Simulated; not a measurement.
# Zn12Nd, PBE: a self-consistent calculation at fixed positions

Program: an electronic-structure code (development build), plane waves with its own PAW datasets. The system is an isolated atom, molecule or cluster in a periodic box.

## Input

Lengths are in Å, energies in eV and positions fractional. Keys for the starting density, mixing and convergence are left out.

```yaml
crystal:
  lattice:
    - [14.418321, 0.0, 0.0]
    - [0.0, 14.418321, 0.0]
    - [0.0, 0.0, 14.418321]
  atoms:
    - { symbol: Zn, position: [0.355062677, 0.355062677, 0.5] }
    - { symbol: Zn, position: [0.355062677, 0.5, 0.355062677] }
    - { symbol: Zn, position: [0.355062677, 0.5, 0.644937323] }
    - { symbol: Zn, position: [0.355062677, 0.644937323, 0.5] }
    - { symbol: Zn, position: [0.5, 0.355062677, 0.355062677] }
    - { symbol: Zn, position: [0.5, 0.355062677, 0.644937323] }
    - { symbol: Zn, position: [0.644937323, 0.355062677, 0.5] }
    - { symbol: Zn, position: [0.5, 0.644937323, 0.355062677] }
    - { symbol: Zn, position: [0.644937323, 0.5, 0.355062677] }
    - { symbol: Zn, position: [0.5, 0.644937323, 0.644937323] }
    - { symbol: Zn, position: [0.644937323, 0.5, 0.644937323] }
    - { symbol: Zn, position: [0.644937323, 0.644937323, 0.5] }
    - { symbol: Nd, position: [0.5, 0.5, 0.5], spin: 3 }
kpoints:
  mp_grid: { grid: [1, 1, 1], shift: [0.0, 0.0, 0.0] }
magnetization:
  spin_polarized: true
scf:
  occupations: { method: fermi_dirac }
hamiltonian:
  pseudopotentials: { kind: paw }
  xc: pbe
basis:
  ecutwfc: 420
```

## Result

- Free energy: -47149.6609 eV per cell, -3626.8970 eV per atom (its zero depends on the PAW datasets)
- Energy extrapolated to zero smearing: -47149.5407 eV per cell
- Valence electrons: 158
- k-points at the start of the run: 1 (the crystal's symmetry wasn't imposed)
- Spin: collinear
- Total spin moment of the cell: about 3.3 μB

Electrons near each atom are the smooth valence density's integral over a sphere (radii in Å: Zn 1.40, Nd 1.40). The spheres may overlap, only waves up to 11 Å⁻¹ are summed, and the values aren't ionic charges. The spin moments are the program's own, from other spheres that don't overlap.

| Atom | Electrons | Spin moment, μB |
|---|---|---|
| Zn 1 | 10.94 | -0.01 |
| Zn 2 | 10.94 | -0.01 |
| Zn 3 | 10.94 | -0.01 |
| Zn 4 | 10.94 | -0.01 |
| Zn 5 | 10.94 | -0.01 |
| Zn 6 | 10.94 | -0.01 |
| Zn 7 | 10.94 | -0.01 |
| Zn 8 | 10.94 | -0.01 |
| Zn 9 | 10.94 | -0.01 |
| Zn 10 | 10.94 | -0.01 |
| Zn 11 | 10.94 | -0.01 |
| Zn 12 | 10.94 | -0.01 |
| Nd 13 | 11.69 | 3.35 |

Long-wave Fourier components of the smooth valence density, as its integral over the cell times exp(-iG·r), in electrons:

| h k l | d, Å | Re | Im |
|---|---|---|---|
| 0 0 1 | 14.418 | -118 | 0.00 |
| 0 1 0 | 14.418 | -118 | 0.00 |
| 1 0 0 | 14.418 | -118 | 0.00 |
| 0 1 1 | 10.195 | 86.9 | 0.00 |
| 0 1 -1 | 10.195 | 86.9 | 0.00 |
| 1 0 1 | 10.195 | 86.9 | 0.00 |
| 1 0 -1 | 10.195 | 86.9 | 0.00 |
| 1 1 0 | 10.195 | 86.9 | 0.00 |
| 1 -1 0 | 10.195 | 86.9 | 0.00 |
| 1 1 1 | 8.324 | -63.6 | 0.00 |
| 1 1 -1 | 8.324 | -63.6 | 0.00 |
| 1 -1 1 | 8.324 | -63.6 | 0.00 |
| 1 -1 -1 | 8.324 | -63.6 | 0.00 |
| 0 0 2 | 7.209 | 34.5 | 0.00 |

This state isn't known to be the ground state.
